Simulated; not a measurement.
# H4Sr2Te8, r2SCAN: a self-consistent calculation at fixed positions

Program: an electronic-structure code (development build), plane waves with its own PAW datasets. The cell is a known structure type with other elements put in, then strained and with its atoms displaced. It was generated, and needn't be a real material.

## Input

Lengths are in Å, energies in eV and positions fractional. Keys for the starting density, mixing and convergence are left out.

```yaml
crystal:
  lattice:
    - [3.05218, 5.319427, 0.031071]
    - [3.121846, -5.359833, 0.006464]
    - [-0.064789, -0.024635, -10.589632]
  atoms:
    - { symbol: H, position: [0.220453, 0.744911, 0.99689] }
    - { symbol: H, position: [0.764611, 0.244054, 0.996747] }
    - { symbol: H, position: [0.753557, 0.2248, 0.4999] }
    - { symbol: H, position: [0.243514, 0.771993, 0.511749] }
    - { symbol: Sr, position: [0.501195, 0.49423, 0.755933] }
    - { symbol: Sr, position: [0.497672, 0.502305, 0.255606] }
    - { symbol: Te, position: [0.658908, 0.799367, 0.001595] }
    - { symbol: Te, position: [0.346556, 0.212253, 0.003857] }
    - { symbol: Te, position: [0.800494, 0.659046, 0.499761] }
    - { symbol: Te, position: [0.201722, 0.334834, 0.49291] }
    - { symbol: Te, position: [0.506779, 0.001643, 0.680317] }
    - { symbol: Te, position: [0.008482, 0.503496, 0.815789] }
    - { symbol: Te, position: [0.49297, 0.999222, 0.31352] }
    - { symbol: Te, position: [0.995569, 0.487958, 0.178563] }
kpoints:
  mp_grid: { grid: [4, 4, 2], shift: [0.0, 0.5, 0.0] }
magnetization:
  spin_polarized: false
scf:
  occupations: { method: fermi_dirac }
  lower_state_search: "off"
hamiltonian:
  pseudopotentials: { kind: paw }
  xc: r2scan
basis:
  ecutwfc: 500
```

## Result

- Free energy: -63130.8555 eV per cell, -4509.3468 eV per atom (its zero depends on the PAW datasets)
- Energy extrapolated to zero smearing: -63130.7355 eV per cell
- Valence electrons: 152
- k-points at the start of the run: 16
- Spin: not polarised

Electrons near each atom are the smooth valence density's integral over a sphere (radii in Å: H 0.66, Sr 1.40, Te 1.40). The spheres may overlap, only waves up to 11 Å⁻¹ are summed, and the values aren't ionic charges.

| Atom | Electrons |
|---|---|
| H 1 | 0.49 |
| H 2 | 0.49 |
| H 3 | 0.49 |
| H 4 | 0.49 |
| Sr 5 | 8.19 |
| Sr 6 | 8.22 |
| Te 7 | 14.00 |
| Te 8 | 14.01 |
| Te 9 | 13.99 |
| Te 10 | 14.00 |
| Te 11 | 13.97 |
| Te 12 | 13.99 |
| Te 13 | 13.97 |
| Te 14 | 13.97 |

Long-wave Fourier components of the smooth valence density, as its integral over the cell times exp(-iG·r), in electrons:

| h k l | d, Å | Re | Im |
|---|---|---|---|
| 0 0 1 | 10.589 | 0.37 | -1.13 |
| 0 1 0 | 5.375 | -21.4 | -1.46 |
| 1 -1 0 | 5.339 | -6.83 | 0.70 |
| 1 0 0 | 5.314 | -21.1 | -0.21 |
| 0 0 2 | 5.295 | 6.36 | 0.05 |
| 0 1 -1 | 4.809 | 0.29 | -0.06 |
| 0 1 1 | 4.777 | -2.30 | -0.49 |
| 1 -1 -1 | 4.777 | -0.44 | 1.94 |
| 1 0 -1 | 4.774 | 0.05 | -0.31 |
| 1 -1 1 | 4.758 | -0.14 | 0.36 |
| 1 0 1 | 4.725 | -1.59 | 0.65 |
| 0 1 -2 | 3.788 | 6.17 | 1.82 |
| 1 0 -2 | 3.775 | 4.83 | 0.60 |
| 1 -1 -2 | 3.768 | 43.8 | -2.70 |

This state isn't known to be the ground state.
